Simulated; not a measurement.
# O8Nb2Y2, BLYP: a self-consistent calculation at fixed positions

Program: an electronic-structure code (development build), plane waves with its own PAW datasets. The cell is a known structure type with other elements put in, at an estimated volume. It was generated, and needn't be a real material.

## Input

Lengths are in Å, energies in eV and positions fractional. Keys for the starting density, mixing and convergence are left out.

```yaml
crystal:
  lattice:
    - [5.275023, 0.0, 0.0]
    - [0.0, 5.42625, 0.0]
    - [-0.572562, 0.0, 5.05666]
  atoms:
    - { symbol: O, position: [0.492, 0.4355, 0.2681] }
    - { symbol: O, position: [0.008, 0.4355, 0.7319] }
    - { symbol: O, position: [0.508, 0.5645, 0.7319] }
    - { symbol: O, position: [0.992, 0.5645, 0.2681] }
    - { symbol: Nb, position: [0.25, 0.3055, 0.0] }
    - { symbol: Nb, position: [0.75, 0.6945, 0.0] }
    - { symbol: "Y", position: [0.25, 0.7557, 0.5] }
    - { symbol: "Y", position: [0.75, 0.2443, 0.5] }
    - { symbol: O, position: [0.1014, 0.084, 0.2511] }
    - { symbol: O, position: [0.3986, 0.084, 0.7489] }
    - { symbol: O, position: [0.8986, 0.916, 0.7489] }
    - { symbol: O, position: [0.6014, 0.916, 0.2511] }
kpoints:
  mp_grid: { grid: [4, 4, 4], shift: [0.5, 0.5, 0.5] }
magnetization:
  spin_polarized: false
scf:
  occupations: { method: fermi_dirac }
  lower_state_search: "off"
hamiltonian:
  pseudopotentials: { kind: paw }
  xc: blyp
basis:
  ecutwfc: 420
```

## Result

- Free energy: -21422.8472 eV per cell, -1785.2373 eV per atom (its zero depends on the PAW datasets)
- Energy extrapolated to zero smearing: -21422.8472 eV per cell
- Valence electrons: 96
- k-points at the start of the run: 16
- Spin: not polarised

Electrons near each atom are the smooth valence density's integral over a sphere (radii in Å: O 0.95, Nb 1.40, Y 1.40). The spheres may overlap, only waves up to 11 Å⁻¹ are summed, and the values aren't ionic charges.

| Atom | Electrons |
|---|---|
| O 1 | 5.88 |
| O 2 | 5.88 |
| O 3 | 5.88 |
| O 4 | 5.88 |
| Nb 5 | 11.90 |
| Nb 6 | 11.90 |
| Y 7 | 9.35 |
| Y 8 | 9.35 |
| O 9 | 5.70 |
| O 10 | 5.70 |
| O 11 | 5.70 |
| O 12 | 5.70 |

Long-wave Fourier components of the smooth valence density, as the integral over the cell of the density times exp(-iG·r), in electrons:

| h k l | d, Å | Re | Im |
|---|---|---|---|
| 0 1 0 | 5.426 | -7.29 | 0.00 |
| 0 0 1 | 5.057 | 0.75 | 0.00 |
| 1 1 0 | 3.770 | -8.77 | 0.00 |
| 1 -1 0 | 3.770 | 8.77 | 0.00 |
| 0 1 1 | 3.699 | -3.87 | 0.00 |
| 0 1 -1 | 3.699 | -3.87 | 0.00 |
| 1 1 -1 | 3.147 | -23.9 | 0.00 |
| 1 -1 -1 | 3.147 | 23.9 | 0.00 |
| 1 1 1 | 2.912 | -22.5 | 0.00 |
| 1 -1 1 | 2.912 | 22.5 | 0.00 |
| 0 2 0 | 2.713 | 1.48 | 0.00 |
| 2 0 0 | 2.621 | 0.86 | 0.00 |
| 0 0 2 | 2.528 | -12.2 | 0.00 |
| 2 0 -1 | 2.442 | 9.41 | 0.00 |

This state isn't known to be the ground state.
